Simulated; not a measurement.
# Cu2Cl2K4, PBE: a self-consistent calculation at fixed positions

Program: an electronic-structure code (development build), plane waves with its own PAW datasets. The cell is a known structure type with other elements put in, at an estimated volume. It was generated, and needn't be a real material.

## Input

Lengths are in Å, energies in eV and positions fractional. Keys for the starting density, mixing and convergence are left out.

```yaml
crystal:
  lattice:
    - [5.009643, 3.785257, 0.0]
    - [5.009643, -3.785257, 0.0]
    - [0.0, 0.0, -6.314392]
  atoms:
    - { symbol: Cu, position: [0.5, 0.5, 0.0], spin: 1, spin_axis: [-0.87733, 0.25661, 0.40552] }
    - { symbol: Cu, position: [0.5, 0.5, 0.5], spin: 1, spin_axis: [0.72597, 0.58204, 0.36632] }
    - { symbol: Cl, position: [0.25211, 0.74789, 0.75] }
    - { symbol: Cl, position: [0.74789, 0.25211, 0.25] }
    - { symbol: K, position: [0.68271, 0.97299, 0.75] }
    - { symbol: K, position: [0.31729, 0.02701, 0.25] }
    - { symbol: K, position: [0.97299, 0.68271, 0.25] }
    - { symbol: K, position: [0.02701, 0.31729, 0.75] }
kpoints:
  mp_grid: { grid: [3, 3, 3], shift: [0.0, 0.0, 0.0] }
magnetization:
  noncollinear: true
  spin_orbit: false
scf:
  occupations: { method: fermi_dirac }
hamiltonian:
  pseudopotentials: { kind: paw }
  xc: pbe
basis:
  ecutwfc: 420
```

## Result

- Free energy: -21562.2094 eV per cell, -2695.2762 eV per atom (its zero depends on the PAW datasets)
- Energy extrapolated to zero smearing: -21562.1239 eV per cell
- Valence electrons: 88
- k-points at the start of the run: 8
- Spin: spinor wavefunctions, with every site's spin moment under 0.01 μB

Electrons near each atom are the smooth valence density's integral over a sphere (radii in Å: Cu 1.40, Cl 1.28, K 1.40). The spheres may overlap, only waves up to 11 Å⁻¹ are summed, and the values aren't ionic charges.

| Atom | Electrons |
|---|---|
| Cu 1 | 18.24 |
| Cu 2 | 18.24 |
| Cl 3 | 6.22 |
| Cl 4 | 6.22 |
| K 5 | 7.85 |
| K 6 | 7.85 |
| K 7 | 7.85 |
| K 8 | 7.85 |

Long-wave Fourier components of the smooth valence density, as its integral over the cell times exp(-iG·r), in electrons:

| h k l | d, Å | Re | Im |
|---|---|---|---|
| 0 1 0 | 6.040 | -27.1 | 0.00 |
| 1 0 0 | 6.040 | -27.1 | 0.00 |
| 1 1 0 | 5.010 | 29.9 | 0.00 |
| 0 1 1 | 4.365 | -0.48 | 0.00 |
| 0 1 -1 | 4.365 | 0.48 | 0.00 |
| 1 0 1 | 4.365 | 0.48 | 0.00 |
| 1 0 -1 | 4.365 | -0.48 | 0.00 |
| 1 -1 0 | 3.785 | 16.8 | 0.00 |
| 1 -1 1 | 3.247 | -20.7 | 0.00 |
| 1 -1 -1 | 3.247 | 20.7 | 0.00 |
| 0 0 2 | 3.157 | 1.04 | 0.00 |
| 1 2 0 | 3.056 | -41.7 | 0.00 |
| 2 1 0 | 3.056 | -41.7 | 0.00 |
| 0 2 0 | 3.020 | 24.8 | 0.00 |

This state isn't known to be the ground state.
